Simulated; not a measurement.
# ScCo2Sn, r2SCAN with spin-orbit coupling: a self-consistent calculation at fixed positions

Program: an electronic-structure code (development build), plane waves with its own PAW datasets. The cell is a known structure type with other elements put in, at an estimated volume. It was generated, and needn't be a real material.

## Input

Lengths are in Å, energies in eV and positions fractional. Keys for the starting density, mixing and convergence are left out.

```yaml
crystal:
  lattice:
    - [0.0, 3.160222, 3.160222]
    - [3.160222, 0.0, 3.160222]
    - [3.160222, 3.160222, 0.0]
  atoms:
    - { symbol: Sc, position: [0.5, 0.5, 0.5] }
    - { symbol: Co, position: [0.75, 0.75, 0.75] }
    - { symbol: Sn, position: [0.0, 0.0, 0.0] }
    - { symbol: Co, position: [0.25, 0.25, 0.25] }
kpoints:
  mp_grid: { grid: [5, 5, 5], shift: [0.0, 0.0, 0.0] }
magnetization:
  noncollinear: true
  spin_orbit: true
scf:
  occupations: { method: fermi_dirac, width: 0.0159 }
hamiltonian:
  pseudopotentials: { kind: paw_fr }
  xc: r2scan
basis:
  ecutwfc: 500
```

## Result

- Free energy: -18429.4284 eV per cell, -4607.3571 eV per atom (its zero depends on the PAW datasets)
- Energy extrapolated to zero smearing: -18429.4263 eV per cell
- Valence electrons: 59
- k-points at the start of the run: 10
- Spin: spinor wavefunctions, with every site's spin moment under 0.01 μB

Electrons near each atom are the smooth valence density's integral over a sphere (radii in Å: Sc 1.40, Co 1.39, Sn 1.40). The spheres may overlap, only waves up to 11 Å⁻¹ are summed, and the values aren't ionic charges.

| Atom | Electrons |
|---|---|
| Sc 1 | 9.69 |
| Co 2 | 16.70 |
| Sn 3 | 12.42 |
| Co 4 | 16.70 |

Long-wave Fourier components of the smooth valence density, as its integral over the cell times exp(-iG·r), in electrons:

| h k l | d, Å | Re | Im |
|---|---|---|---|
| 0 1 0 | 3.649 | 2.14 | 0.00 |
| 1 0 0 | 3.649 | 2.14 | 0.00 |
| 1 1 1 | 3.649 | 2.14 | 0.00 |
| 0 0 1 | 3.649 | 2.14 | 0.00 |
| 0 1 1 | 3.160 | -10.8 | 0.00 |
| 1 0 1 | 3.160 | -10.8 | 0.00 |
| 1 1 0 | 3.160 | -10.8 | 0.00 |
| 1 1 2 | 2.235 | 31.6 | 0.00 |
| 1 2 1 | 2.235 | 31.6 | 0.00 |
| 1 -1 0 | 2.235 | 31.6 | 0.00 |
| 2 1 1 | 2.235 | 31.6 | 0.00 |
| 0 1 -1 | 2.235 | 31.6 | 0.00 |
| 1 0 -1 | 2.235 | 31.6 | 0.00 |
| 1 2 2 | 1.906 | 1.09 | 0.00 |

A later search on this cell and these settings reached a lower state, so the state above isn't the ground state.
